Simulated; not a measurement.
# Tb2Ag4, PBE: a self-consistent calculation at fixed positions

Program: an electronic-structure code (development build), plane waves with its own PAW datasets. The cell is a known structure type with other elements put in, at an estimated volume. It was generated, and needn't be a real material.

## Input

Lengths are in Å, energies in eV and positions fractional. Keys for the starting density, mixing and convergence are left out.

```yaml
crystal:
  lattice:
    - [2.39840047, 4.15414668, 3.3261254]
    - [-2.39840047, 4.15414668, 0.0]
    - [2.39840047, 4.15414668, -3.3261254]
  atoms:
    - { symbol: Tb, position: [0.0, 0.0, 0.0], spin: 6.0 }
    - { symbol: Tb, position: [0.5, 0.0, 0.5], spin: -6.0 }
    - { symbol: Ag, position: [0.41665, 0.3334, 0.91665] }
    - { symbol: Ag, position: [0.91665, 0.3334, 0.41665] }
    - { symbol: Ag, position: [0.0833, 0.6667, 0.5833] }
    - { symbol: Ag, position: [0.5833, 0.6667, 0.0833] }
kpoints:
  mp_grid: { grid: [4, 4, 4], shift: [0.5, 0.0, 0.5] }
magnetization:
  spin_polarized: true
scf:
  occupations: { method: fermi_dirac, width: 0.0166 }
hamiltonian:
  pseudopotentials: { kind: paw }
  xc: pbe
basis:
  ecutwfc: 420
```

## Result

- Free energy: -50251.2649 eV per cell, -8375.2108 eV per atom (its zero depends on the PAW datasets)
- Energy extrapolated to zero smearing: -50251.2599 eV per cell
- Valence electrons: 114
- k-points at the start of the run: 32 (the crystal's symmetry wasn't imposed)
- Spin: collinear
- Total spin moment of the cell: about 0.0 μB

Electrons near each atom are the smooth valence density's integral over a sphere (radii in Å: Tb 1.40, Ag 1.40). The spheres may overlap, only waves up to 11 Å⁻¹ are summed, and the values aren't ionic charges. The spin moments are the program's own, from other spheres that don't overlap.

| Atom | Electrons | Spin moment, μB |
|---|---|---|
| Tb 1 | 16.72 | 5.83 |
| Tb 2 | 16.72 | -5.83 |
| Ag 3 | 18.13 | 0.00 |
| Ag 4 | 18.13 | 0.00 |
| Ag 5 | 18.13 | 0.00 |
| Ag 6 | 18.13 | 0.00 |

Long-wave Fourier components of the smooth valence density, as its integral over the cell times exp(-iG·r), in electrons:

| h k l | d, Å | Re | Im |
|---|---|---|---|
| 0 1 0 | 4.154 | -2.13 | 0.01 |
| 1 0 1 | 4.154 | -2.12 | -0.01 |
| 1 1 1 | 4.154 | -2.11 | 0.00 |
| 1 0 -1 | 3.326 | -29.5 | 0.00 |
| 1 1 -1 | 2.596 | 42.8 | -0.01 |
| 0 0 2 | 2.596 | 42.8 | 0.01 |
| 1 -1 -1 | 2.596 | 42.8 | 0.01 |
| 2 0 0 | 2.596 | 42.8 | 0.01 |
| 0 1 2 | 2.596 | 42.8 | 0.00 |
| 2 1 0 | 2.596 | 42.8 | 0.00 |
| 1 -1 1 | 2.398 | 60.3 | 0.03 |
| 1 2 1 | 2.398 | 60.3 | -0.01 |
| 2 1 2 | 2.398 | 60.3 | 0.01 |
| 0 2 0 | 2.077 | -1.40 | 0.01 |

This state isn't known to be the ground state. An open f shell has many self-consistent states, and a run often ends in a higher one.
